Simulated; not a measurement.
# Sb2NdTb2, PBE: a self-consistent calculation at fixed positions

Program: an electronic-structure code (development build), plane waves with its own PAW datasets. The cell is a known structure type with other elements put in, then strained and with its atoms displaced. It was generated, and needn't be a real material.

## Input

Lengths are in Å, energies in eV and positions fractional. Keys for the starting density, mixing and convergence are left out.

```yaml
crystal:
  lattice:
    - [0.015966, 4.844771, 0.002776]
    - [4.852771, 0.015966, -0.010897]
    - [2.446934, 2.427167, -5.622194]
  atoms:
    - { symbol: Sb, position: [0.349626, 0.383957, 0.252677] }
    - { symbol: Sb, position: [0.641551, 0.601608, 0.792953] }
    - { symbol: Nd, position: [0.997756, 0.025685, 0.986174] }
    - { symbol: Tb, position: [0.756828, 0.267603, 0.516703] }
    - { symbol: Tb, position: [0.22, 0.697825, 0.535452] }
kpoints:
  mp_grid: { grid: [4, 4, 3], shift: [0.0, 0.5, 0.0] }
magnetization:
  spin_polarized: false
scf:
  occupations: { method: fermi_dirac }
  lower_state_search: "off"
hamiltonian:
  pseudopotentials: { kind: paw }
  xc: pbe
basis:
  ecutwfc: 420
```

## Result

- Free energy: -40176.4553 eV per cell, -8035.2911 eV per atom (its zero depends on the PAW datasets)
- Energy extrapolated to zero smearing: -40175.4326 eV per cell
- Valence electrons: 82
- k-points at the start of the run: 24
- Spin: not polarised

Electrons near each atom are the smooth valence density's integral over a sphere (radii in Å: Sb 1.40, Nd 1.40, Tb 1.40). The spheres may overlap, only waves up to 11 Å⁻¹ are summed, and the values aren't ionic charges.

| Atom | Electrons |
|---|---|
| Sb 1 | 13.49 |
| Sb 2 | 13.53 |
| Nd 3 | 11.52 |
| Tb 4 | 17.18 |
| Tb 5 | 17.22 |

Long-wave Fourier components of the smooth valence density, as its integral over the cell times exp(-iG·r), in electrons:

| h k l | d, Å | Re | Im |
|---|---|---|---|
| 0 0 1 | 5.618 | -17.9 | 5.77 |
| 0 1 1 | 4.462 | -2.36 | 0.66 |
| 1 0 0 | 4.451 | -0.98 | 0.00 |
| 0 1 0 | 4.448 | -14.9 | -3.06 |
| 1 0 1 | 4.447 | -12.0 | 3.44 |
| 1 1 1 | 3.440 | 2.49 | -2.29 |
| 1 -1 0 | 3.417 | 1.26 | 1.93 |
| 0 1 2 | 2.971 | 14.4 | -1.92 |
| 1 0 -1 | 2.965 | 14.9 | 0.70 |
| 1 0 2 | 2.962 | 12.9 | -0.56 |
| 0 1 -1 | 2.959 | 21.5 | 1.89 |
| 1 1 2 | 2.937 | 33.2 | -4.11 |
| 1 1 0 | 2.931 | 26.9 | 2.93 |
| 1 -1 -1 | 2.925 | 27.0 | 3.25 |

This state isn't known to be the ground state.
